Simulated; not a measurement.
# B2Sn5Rh6, PBE: a self-consistent calculation at fixed positions

Program: an electronic-structure code (development build), plane waves with its own PAW datasets. The cell is strained, with displaced atoms. It was generated, and needn't be a real material.

## Input

Lengths are in Å, energies in eV and positions fractional. Keys for the starting density, mixing and convergence are left out.

```yaml
crystal:
  lattice:
    - [3.362344, 5.752131, -0.011281]
    - [-3.24156, 5.682396, -0.021374]
    - [0.00859, -0.016047, 5.634395]
  atoms:
    - { symbol: B, position: [0.995813, 0.002371, 0.511822] }
    - { symbol: Sn, position: [0.008117, 0.567724, 0.979225] }
    - { symbol: Sn, position: [0.606499, 0.425419, 0.984881] }
    - { symbol: Sn, position: [0.400797, 0.959983, 0.994445] }
    - { symbol: B, position: [0.009659, 0.998544, 0.98818] }
    - { symbol: Sn, position: [0.33719, 0.333021, 0.468783] }
    - { symbol: Sn, position: [0.677332, 0.655544, 0.458043] }
    - { symbol: Rh, position: [0.254332, 0.722851, 0.231689] }
    - { symbol: Rh, position: [0.733914, 0.031413, 0.73911] }
    - { symbol: Rh, position: [0.010605, 0.245433, 0.263407] }
    - { symbol: Rh, position: [0.251455, 0.735255, 0.753127] }
    - { symbol: Rh, position: [0.742008, 0.021095, 0.264634] }
    - { symbol: Rh, position: [0.990006, 0.265441, 0.7426] }
kpoints:
  mp_grid: { grid: [3, 3, 3], shift: [0.0, 0.0, 0.0] }
magnetization:
  spin_polarized: false
scf:
  occupations: { method: fermi_dirac }
  lower_state_search: "off"
hamiltonian:
  pseudopotentials: { kind: paw }
  xc: pbe
basis:
  ecutwfc: 420
```

## Result

- Free energy: -68854.2906 eV per cell, -5296.4839 eV per atom (its zero depends on the PAW datasets)
- Energy extrapolated to zero smearing: -68854.2044 eV per cell
- Valence electrons: 178
- k-points at the start of the run: 14
- Spin: not polarised

Electrons near each atom are the smooth valence density's integral over a sphere (radii in Å: B 1.15, Sn 1.40, Rh 1.40). The spheres may overlap, only waves up to 11 Å⁻¹ are summed, and the values aren't ionic charges.

| Atom | Electrons |
|---|---|
| B 1 | 3.08 |
| Sn 2 | 12.44 |
| Sn 3 | 12.52 |
| Sn 4 | 12.45 |
| B 5 | 3.06 |
| Sn 6 | 12.29 |
| Sn 7 | 12.21 |
| Rh 8 | 16.57 |
| Rh 9 | 16.47 |
| Rh 10 | 16.57 |
| Rh 11 | 16.63 |
| Rh 12 | 16.42 |
| Rh 13 | 16.68 |

Long-wave Fourier components of the smooth valence density, as its integral over the cell times exp(-iG·r), in electrons:

| h k l | d, Å | Re | Im |
|---|---|---|---|
| 1 0 0 | 5.771 | 13.3 | 0.11 |
| 1 1 0 | 5.716 | 17.9 | -2.62 |
| 0 1 0 | 5.666 | 6.97 | -3.11 |
| 0 0 1 | 5.634 | 9.71 | -1.77 |
| 1 0 -1 | 4.032 | 2.97 | -6.80 |
| 1 0 1 | 4.031 | 0.53 | -2.11 |
| 1 1 -1 | 4.024 | 5.60 | -8.08 |
| 0 1 -1 | 4.006 | -1.13 | 6.12 |
| 1 1 1 | 4.001 | 5.82 | -3.11 |
| 0 1 1 | 3.984 | 0.61 | 6.62 |
| 2 1 0 | 3.331 | -14.0 | -27.0 |
| 1 -1 0 | 3.301 | -21.3 | 32.9 |
| 1 2 0 | 3.271 | -8.99 | 29.3 |
| 2 0 0 | 2.885 | -14.3 | -2.67 |

This state isn't known to be the ground state.
